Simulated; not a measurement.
# HoCoO2, r2SCAN: a self-consistent calculation at fixed positions

Program: an electronic-structure code (development build), plane waves with its own PAW datasets. The cell is a known structure type with other elements put in, then strained and with its atoms displaced. It was generated, and needn't be a real material.

## Input

Lengths are in Å, energies in eV and positions fractional. Keys for the starting density, mixing and convergence are left out.

```yaml
crystal:
  lattice:
    - [1.550441, 2.688757, 0.015276]
    - [-1.574398, 2.702588, -0.012603]
    - [0.054363, -1.794547, 5.198363]
  atoms:
    - { symbol: Ho, position: [0.477479, 0.437604, 0.514784], spin: 4.0 }
    - { symbol: Co, position: [0.012955, 0.005993, 0.965823], spin: 3.0 }
    - { symbol: O, position: [0.256796, 0.172501, 0.747692] }
    - { symbol: O, position: [0.697902, 0.756719, 0.243119] }
kpoints:
  mp_grid: { grid: [7, 7, 4], shift: [0.5, 0.5, 0.0] }
magnetization:
  spin_polarized: true
  magnetic_field: -63.94
scf:
  occupations: { method: fermi_dirac }
hamiltonian:
  pseudopotentials: { kind: paw }
  xc: r2scan
basis:
  ecutwfc: 500
```

## Result

- Free energy: -17603.4972 eV per cell, -4400.8743 eV per atom (its zero depends on the PAW datasets)
- Energy extrapolated to zero smearing: -17603.4872 eV per cell
- Valence electrons: 50
- k-points at the start of the run: 99
- Spin: collinear
- Total spin moment of the cell: about -6.0 μB

Electrons near each atom are the smooth valence density's integral over a sphere (radii in Å: Ho 1.40, Co 1.39, O 0.95). The spheres may overlap, only waves up to 11 Å⁻¹ are summed, and the values aren't ionic charges. The spin moments are the program's own, from other spheres that don't overlap.

| Atom | Electrons | Spin moment, μB |
|---|---|---|
| Ho 1 | 19.42 | -3.79 |
| Co 2 | 16.71 | -1.84 |
| O 3 | 5.88 | -0.07 |
| O 4 | 5.75 | -0.07 |

Long-wave Fourier components of the smooth valence density, as its integral over the cell times exp(-iG·r), in electrons:

| h k l | d, Å | Re | Im |
|---|---|---|---|
| 0 0 1 | 5.199 | -2.56 | 4.85 |
| 0 1 0 | 2.667 | 2.52 | -4.68 |
| 1 0 0 | 2.661 | -1.99 | -2.91 |
| 1 1 -1 | 2.656 | 0.44 | -11.4 |
| 0 0 2 | 2.599 | 14.3 | 2.16 |
| 0 1 -1 | 2.575 | 14.2 | 1.18 |
| 1 1 0 | 2.549 | 14.3 | 1.86 |
| 1 0 -1 | 2.533 | 14.7 | -1.52 |
| 1 0 1 | 2.232 | 27.8 | 3.11 |
| 1 1 -2 | 2.216 | 23.4 | 3.45 |
| 0 1 1 | 2.212 | 26.8 | 6.59 |
| 0 1 -2 | 2.063 | -0.97 | -10.1 |
| 1 1 1 | 2.041 | 1.65 | -2.93 |
| 1 0 -2 | 2.022 | 0.64 | -7.75 |

This state isn't known to be the ground state. An open f shell has many self-consistent states, and a run often ends in a higher one.
